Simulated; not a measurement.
# Ag2Ca2Cs2, PBE: a self-consistent calculation at fixed positions

Program: an electronic-structure code (development build), plane waves with its own PAW datasets. The cell is a known structure type with other elements put in, then strained and with its atoms displaced. It was generated, and needn't be a real material.

## Input

Lengths are in Å, energies in eV and positions fractional. Keys for the starting density, mixing and convergence are left out.

```yaml
crystal:
  lattice:
    - [4.699537, -0.003926, -0.012974]
    - [-0.003926, 4.696015, -0.002458]
    - [-0.021787, -0.004127, 7.98015]
  atoms:
    - { symbol: Ag, position: [0.000526, 0.999859, 0.993716] }
    - { symbol: Ag, position: [0.495292, 0.485592, 0.001167] }
    - { symbol: Ca, position: [0.002328, 0.49073, 0.21255] }
    - { symbol: Ca, position: [0.491664, 0.00236, 0.789559] }
    - { symbol: Cs, position: [0.002961, 0.49516, 0.653386] }
    - { symbol: Cs, position: [0.503518, 0.991723, 0.339146] }
kpoints:
  mp_grid: { grid: [4, 4, 3], shift: [0.0, 0.5, 0.0] }
magnetization:
  spin_polarized: false
scf:
  occupations: { method: fermi_dirac }
  lower_state_search: "off"
hamiltonian:
  pseudopotentials: { kind: paw }
  xc: pbe
basis:
  ecutwfc: 420
```

## Result

- Free energy: -30153.4417 eV per cell, -5025.5736 eV per atom (its zero depends on the PAW datasets)
- Energy extrapolated to zero smearing: -30153.3660 eV per cell
- Valence electrons: 76
- k-points at the start of the run: 24
- Spin: not polarised

Electrons near each atom are the smooth valence density's integral over a sphere (radii in Å: Ag 1.40, Ca 1.40, Cs 1.40). The spheres may overlap, only waves up to 11 Å⁻¹ are summed, and the values aren't ionic charges.

| Atom | Electrons |
|---|---|
| Ag 1 | 18.13 |
| Ag 2 | 18.13 |
| Ca 3 | 8.56 |
| Ca 4 | 8.57 |
| Cs 5 | 6.73 |
| Cs 6 | 6.73 |

Long-wave Fourier components of the smooth valence density, as its integral over the cell times exp(-iG·r), in electrons:

| h k l | d, Å | Re | Im |
|---|---|---|---|
| 0 0 1 | 7.980 | 31.9 | 0.35 |
| 1 0 0 | 4.699 | 0.01 | -1.01 |
| 0 1 0 | 4.696 | 0.07 | -1.86 |
| 1 0 -1 | 4.059 | -0.68 | 4.15 |
| 0 1 -1 | 4.049 | 0.30 | -7.76 |
| 0 1 1 | 4.045 | 0.34 | 4.73 |
| 1 0 1 | 4.040 | 0.14 | -5.39 |
| 0 0 2 | 3.990 | 14.1 | 0.95 |
| 1 -1 0 | 3.325 | 8.04 | -0.42 |
| 1 1 0 | 3.319 | 7.95 | 0.95 |
| 1 -1 -1 | 3.072 | 25.4 | -1.54 |
| 1 1 -1 | 3.070 | 26.2 | 0.96 |
| 1 -1 1 | 3.066 | 27.0 | -0.54 |
| 1 1 1 | 3.059 | 26.0 | 1.96 |

This state isn't known to be the ground state.
